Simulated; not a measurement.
# Cs2Fe4Se6, RPBE: a self-consistent calculation at fixed positions

Program: an electronic-structure code (development build), plane waves with its own PAW datasets. The cell is a known structure type with other elements put in, then strained and with its atoms displaced. It was generated, and needn't be a real material.

## Input

Lengths are in Å, energies in eV and positions fractional. Keys for the starting density, mixing and convergence are left out.

```yaml
crystal:
  lattice:
    - [5.124145, 6.092462, 0.206381]
    - [5.026364, -6.0121, 0.147565]
    - [-0.203831, -0.027837, -5.781157]
  atoms:
    - { symbol: Cs, position: [0.672374, 0.325512, 0.744525] }
    - { symbol: Cs, position: [0.336666, 0.670281, 0.244223] }
    - { symbol: Fe, position: [0.8626, 0.858548, 0.995054] }
    - { symbol: Fe, position: [0.131904, 0.142244, 0.492938] }
    - { symbol: Fe, position: [0.14742, 0.140692, 0.998519] }
    - { symbol: Fe, position: [0.857714, 0.854231, 0.502824] }
    - { symbol: Se, position: [0.123374, 0.890111, 0.745019] }
    - { symbol: Se, position: [0.885698, 0.125873, 0.231754] }
    - { symbol: Se, position: [0.625875, 0.839419, 0.760559] }
    - { symbol: Se, position: [0.380349, 0.168186, 0.254203] }
    - { symbol: Se, position: [0.835101, 0.623995, 0.240291] }
    - { symbol: Se, position: [0.160287, 0.370552, 0.748317] }
kpoints:
  mp_grid: { grid: [3, 3, 3], shift: [0.5, 0.5, 0.0] }
magnetization:
  spin_polarized: false
scf:
  occupations: { method: fermi_dirac }
  lower_state_search: "off"
hamiltonian:
  pseudopotentials: { kind: paw }
  xc: rpbe
basis:
  ecutwfc: 420
```

## Result

- Free energy: -62157.7030 eV per cell, -5179.8086 eV per atom (its zero depends on the PAW datasets)
- Energy extrapolated to zero smearing: -62157.5006 eV per cell
- Valence electrons: 178
- k-points at the start of the run: 14
- Spin: not polarised

Electrons near each atom are the smooth valence density's integral over a sphere (radii in Å: Cs 1.40, Fe 1.40, Se 1.40). The spheres may overlap, only waves up to 11 Å⁻¹ are summed, and the values aren't ionic charges.

| Atom | Electrons |
|---|---|
| Cs 1 | 6.70 |
| Cs 2 | 6.69 |
| Fe 3 | 15.74 |
| Fe 4 | 15.72 |
| Fe 5 | 15.75 |
| Fe 6 | 15.60 |
| Se 7 | 15.07 |
| Se 8 | 15.03 |
| Se 9 | 15.07 |
| Se 10 | 15.03 |
| Se 11 | 15.06 |
| Se 12 | 15.09 |

Long-wave Fourier components of the smooth valence density, as its integral over the cell times exp(-iG·r), in electrons:

| h k l | d, Å | Re | Im |
|---|---|---|---|
| 1 0 0 | 7.828 | 47.4 | 0.28 |
| 0 1 0 | 7.710 | 47.2 | -1.68 |
| 1 -1 0 | 6.051 | 67.2 | -0.02 |
| 0 0 1 | 5.770 | 2.49 | 0.27 |
| 1 1 0 | 5.065 | -25.9 | -2.09 |
| 1 0 -1 | 4.783 | -11.8 | 0.88 |
| 0 1 -1 | 4.729 | 14.1 | -1.49 |
| 0 1 1 | 4.518 | -12.2 | 2.59 |
| 1 0 1 | 4.518 | 12.1 | 2.16 |
| 1 -1 -1 | 4.195 | 16.7 | 0.62 |
| 1 -1 1 | 4.158 | -16.0 | 1.32 |
| 1 1 -1 | 3.946 | -0.15 | 0.23 |
| 2 0 0 | 3.914 | -23.0 | -0.10 |
| 0 2 0 | 3.855 | -26.5 | 0.03 |

This state isn't known to be the ground state.
